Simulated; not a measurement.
# Ge2V2Y2, a composed functional: a self-consistent calculation at fixed positions

Program: an electronic-structure code (development build), plane waves with its own PAW datasets. The cell is a known structure type with other elements put in, then strained and with its atoms displaced. It was generated, and needn't be a real material.

## Input

Lengths are in Å, energies in eV and positions fractional. Keys for the starting density, mixing and convergence are left out.

```yaml
crystal:
  lattice:
    - [0.062222, 4.048478, 0.050922]
    - [3.951867, 0.062222, 0.037402]
    - [1.936572, 1.959404, -7.308036]
  atoms:
    - { symbol: Ge, position: [0.07221, 0.136809, 0.672224] }
    - { symbol: Ge, position: [0.906707, 0.768888, 0.281521] }
    - { symbol: V, position: [0.512434, 0.917536, 0.02812] }
    - { symbol: V, position: [0.982214, 0.447222, 0.993932] }
    - { symbol: "Y", position: [0.344756, 0.264671, 0.321178] }
    - { symbol: "Y", position: [0.598053, 0.593746, 0.753928] }
kpoints:
  mp_grid: { grid: [3, 3, 2], shift: [0, 0, 0] }
magnetization:
  spin_polarized: false
scf:
  occupations: { method: gaussian, width: 0.0164 }
hamiltonian:
  pseudopotentials: { kind: paw }
  xc: { exchange: pbe, correlation: pbe, exx: { coeff: 0.151 } }
basis:
  ecutwfc: 420
```

## Result

The hybrid ran on the mesh above. Its free energy and density were then corrected to a 5×5×3 mesh, by adding the change that a PBE run showed between the two meshes.

- Free energy: -22113.5361 eV per cell, -3685.5893 eV per atom (its zero depends on the PAW datasets)
- Valence electrons: 76
- k-points at the start of the run: 10
- Spin: not polarised

Electrons near each atom are the smooth valence density's integral over a sphere (radii in Å: Ge 1.40, V 1.40, Y 1.40). The spheres may overlap, only waves up to 11 Å⁻¹ are summed, and the values aren't ionic charges.

| Atom | Electrons |
|---|---|
| Ge 1 | 13.06 |
| Ge 2 | 13.13 |
| V 3 | 12.15 |
| V 4 | 12.13 |
| Y 5 | 9.12 |
| Y 6 | 9.21 |

Long-wave Fourier components of the smooth valence density, as its integral over the cell times exp(-iG·r), in electrons:

| h k l | d, Å | Re | Im |
|---|---|---|---|
| 0 0 1 | 7.349 | 11.2 | -1.99 |
| 1 0 0 | 3.926 | 9.68 | 1.48 |
| 1 0 1 | 3.876 | -3.64 | 5.20 |
| 0 1 0 | 3.832 | 1.43 | 1.28 |
| 0 1 1 | 3.797 | 4.81 | 4.50 |
| 0 0 2 | 3.675 | -8.19 | -1.99 |
| 1 0 -1 | 3.159 | -6.56 | 4.85 |
| 0 1 -1 | 3.103 | -13.2 | 6.54 |
| 1 0 2 | 3.082 | -8.02 | -4.48 |
| 0 1 2 | 3.048 | -5.31 | -11.9 |
| 1 1 1 | 2.871 | 10.4 | 6.91 |
| 1 -1 0 | 2.784 | 9.37 | 0.22 |
| 1 1 0 | 2.703 | -17.5 | -8.57 |
| 1 1 2 | 2.646 | -23.2 | -10.6 |

This state isn't known to be the ground state.
